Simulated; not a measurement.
# CaAu, r2SCAN: a self-consistent calculation at fixed positions

Program: an electronic-structure code (development build), plane waves with its own PAW datasets. The cell is a crystal's, with a point defect. It was generated, and needn't be a real material.

## Input

Lengths are in Å, energies in eV and positions fractional. Keys for the starting density, mixing and convergence are left out.

```yaml
crystal:
  lattice:
    - [0.001605, 3.213073, 3.368376]
    - [3.423998, -0.064319, 3.4343]
    - [3.357597, 3.212596, 0.002081]
  atoms:
    - { symbol: Ca, position: [0.030705, 0.007675, 0.946186] }
    - { symbol: Au, position: [0.275235, 0.23931, 0.258321] }
kpoints:
  mp_grid: { grid: [5, 5, 5], shift: [0.0, 0.5, 0.5] }
magnetization:
  spin_polarized: false
scf:
  occupations: { method: fermi_dirac }
  lower_state_search: "off"
hamiltonian:
  pseudopotentials: { kind: paw }
  xc: r2scan
basis:
  ecutwfc: 500
```

## Result

- Free energy: -14985.6057 eV per cell, -7492.8029 eV per atom (its zero depends on the PAW datasets)
- Energy extrapolated to zero smearing: -14985.5723 eV per cell
- Valence electrons: 29
- k-points at the start of the run: 63
- Spin: not polarised

Electrons near each atom are the smooth valence density's integral over a sphere (radii in Å: Ca 1.40, Au 1.40). The spheres may overlap, only waves up to 11 Å⁻¹ are summed, and the values aren't ionic charges.

| Atom | Electrons |
|---|---|
| Ca 1 | 8.42 |
| Au 2 | 17.88 |

Long-wave Fourier components of the smooth valence density, as the integral over the cell of the density times exp(-iG·r), in electrons:

| h k l | d, Å | Re | Im |
|---|---|---|---|
| 0 1 0 | 3.936 | 7.64 | -14.6 |
| 1 0 0 | 3.835 | 4.23 | -15.2 |
| 0 0 1 | 3.834 | 5.42 | -11.9 |
| 1 1 1 | 3.834 | 8.56 | 14.5 |
| 1 1 0 | 3.399 | -6.99 | -0.30 |
| 0 1 1 | 3.389 | -7.10 | 1.56 |
| 1 0 1 | 3.244 | -6.36 | 3.51 |
| 1 2 1 | 2.424 | 14.0 | -0.48 |
| 1 0 -1 | 2.377 | 12.9 | -3.23 |
| 0 1 -1 | 2.369 | 13.2 | -0.59 |
| 1 -1 0 | 2.366 | 13.3 | -2.69 |
| 2 1 1 | 2.325 | 12.9 | -3.06 |
| 1 1 2 | 2.321 | 12.7 | 0.12 |
| 1 2 0 | 2.066 | 3.77 | 6.34 |

This state isn't known to be the ground state.
